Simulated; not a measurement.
# Nd2NO3Al, PBE: a self-consistent calculation at fixed positions

Program: an electronic-structure code (development build), plane waves with its own PAW datasets. The cell matches entry 1530349 of the Crystallography Open Database, at 1.036 times its volume per atom.

## Input

Lengths are in Å, energies in eV and positions fractional. Keys for the starting density, mixing and convergence are left out.

```yaml
crystal:
  lattice:
    - [0.0, 3.74908, 0.0]
    - [3.74908, 0.0, 0.0]
    - [1.87454, 1.87454, -6.340272]
  atoms:
    - { symbol: Nd, position: [0.6517, 0.6517, 0.6966] }
    - { symbol: "N", position: [0.17, 0.17, 0.66] }
    - { symbol: O, position: [0.5086, 0.0086, 0.9828] }
    - { symbol: O, position: [0.0086, 0.5086, 0.9828] }
    - { symbol: Al, position: [0.0, 0.0, 0.0] }
    - { symbol: O, position: [0.8335, 0.8335, 0.333] }
    - { symbol: Nd, position: [0.3649, 0.3649, 0.2702] }
kpoints:
  mp_grid: { grid: [5, 5, 3], shift: [0.5, 0.5, 0.5] }
magnetization:
  spin_polarized: false
scf:
  occupations: { method: fermi_dirac }
  lower_state_search: "off"
hamiltonian:
  pseudopotentials: { kind: paw }
  xc: pbe
basis:
  ecutwfc: 420
```

## Result

- Free energy: -17293.5153 eV per cell, -2470.5022 eV per atom (its zero depends on the PAW datasets)
- Energy extrapolated to zero smearing: -17292.9580 eV per cell
- Valence electrons: 54
- k-points at the start of the run: 24
- Spin: not polarised

Electrons near each atom are the smooth valence density's integral over a sphere (radii in Å: Nd 1.40, N 1.02, O 0.95, Al 1.40). The spheres may overlap, only waves up to 11 Å⁻¹ are summed, and the values aren't ionic charges.

| Atom | Electrons |
|---|---|
| Nd 1 | 11.52 |
| N 2 | 4.74 |
| O 3 | 5.80 |
| O 4 | 5.80 |
| Al 5 | 3.68 |
| O 6 | 5.65 |
| Nd 7 | 11.53 |

Long-wave Fourier components of the smooth valence density, as its integral over the cell times exp(-iG·r), in electrons:

| h k l | d, Å | Re | Im |
|---|---|---|---|
| 0 0 1 | 6.340 | 2.71 | -0.20 |
| 0 1 0 | 3.595 | -4.68 | 1.28 |
| 0 1 1 | 3.595 | -4.68 | -1.28 |
| 1 0 0 | 3.595 | -4.68 | 1.28 |
| 1 0 1 | 3.595 | -4.68 | -1.28 |
| 0 0 2 | 3.170 | -6.41 | 0.06 |
| 0 1 2 | 2.805 | 3.47 | 1.48 |
| 0 1 -1 | 2.805 | 3.47 | -1.48 |
| 1 0 2 | 2.805 | 3.47 | 1.48 |
| 1 0 -1 | 2.805 | 3.47 | -1.48 |
| 1 1 1 | 2.651 | 10.3 | 0.00 |
| 1 -1 0 | 2.651 | 10.3 | 0.00 |
| 1 1 0 | 2.446 | -13.2 | 2.06 |
| 1 1 2 | 2.446 | -13.2 | -2.06 |

This state isn't known to be the ground state.
